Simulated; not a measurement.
# Cr2Al2B2, PBE0: a self-consistent calculation at fixed positions

Program: an electronic-structure code (development build), plane waves with its own PAW datasets. The cell is a known structure type with other elements put in, then strained and with its atoms displaced. It was generated, and needn't be a real material.

## Input

Lengths are in Å, energies in eV and positions fractional. Keys for the starting density, mixing and convergence are left out.

```yaml
crystal:
  lattice:
    - [3.002855, -0.01475, 0.052676]
    - [1.533461, -6.665462, -0.093151]
    - [-0.051037, -0.053309, -3.110052]
  atoms:
    - { symbol: Cr, position: [0.877234, 0.19399, 0.752239], spin: 3.0 }
    - { symbol: Cr, position: [0.150326, 0.803997, 0.213192], spin: 3.0 }
    - { symbol: Al, position: [0.381413, 0.373612, 0.226319] }
    - { symbol: Al, position: [0.674232, 0.587932, 0.767951] }
    - { symbol: B, position: [0.453537, 0.070298, 0.228188] }
    - { symbol: B, position: [0.535523, 0.903828, 0.80139] }
kpoints:
  mp_grid: { grid: [6, 3, 6], shift: [0, 0, 0] }
magnetization:
  spin_polarized: true
scf:
  occupations: { method: cold, width: 0.2529 }
hamiltonian:
  pseudopotentials: { kind: paw }
  xc: pbe0
basis:
  ecutwfc: 420
```

## Result

- Free energy: -8140.6951 eV per cell, -1356.7825 eV per atom (its zero depends on the PAW datasets)
- Energy extrapolated to zero smearing: -8140.6951 eV per cell
- Valence electrons: 40
- k-points at the start of the run: 56
- Spin: collinear
- Total spin moment of the cell: about 0.0 μB

Electrons near each atom are the smooth valence density's integral over a sphere (radii in Å: Cr 1.40, Al 1.40, B 1.15). The spheres may overlap, only waves up to 11 Å⁻¹ are summed, and the values aren't ionic charges. The spin moments are the program's own, from other spheres that don't overlap.

| Atom | Electrons | Spin moment, μB |
|---|---|---|
| Cr 1 | 13.96 | 1.16 |
| Cr 2 | 14.01 | -1.07 |
| Al 3 | 3.02 | -0.01 |
| Al 4 | 2.80 | 0.01 |
| B 5 | 3.16 | -0.04 |
| B 6 | 3.22 | 0.05 |

Long-wave Fourier components of the smooth valence density, as its integral over the cell times exp(-iG·r), in electrons:

| h k l | d, Å | Re | Im |
|---|---|---|---|
| 0 1 0 | 6.655 | 9.63 | -0.01 |
| 0 2 0 | 3.327 | -13.7 | 0.18 |
| 0 0 1 | 3.107 | 3.31 | 0.20 |
| 1 1 0 | 2.935 | 14.8 | -1.72 |
| 1 0 0 | 2.921 | 8.78 | -1.05 |
| 0 1 1 | 2.854 | 16.3 | 1.98 |
| 0 1 -1 | 2.778 | -13.7 | 2.01 |
| 1 2 0 | 2.498 | -1.52 | -0.26 |
| 1 -1 0 | 2.474 | -9.09 | 0.68 |
| 0 2 1 | 2.312 | 6.90 | 0.93 |
| 0 2 -1 | 2.232 | -9.10 | 1.42 |
| 0 3 0 | 2.218 | -12.5 | -0.21 |
| 1 0 -1 | 2.173 | 11.7 | -2.33 |
| 1 1 -1 | 2.161 | -3.93 | 0.44 |

This state isn't known to be the ground state.
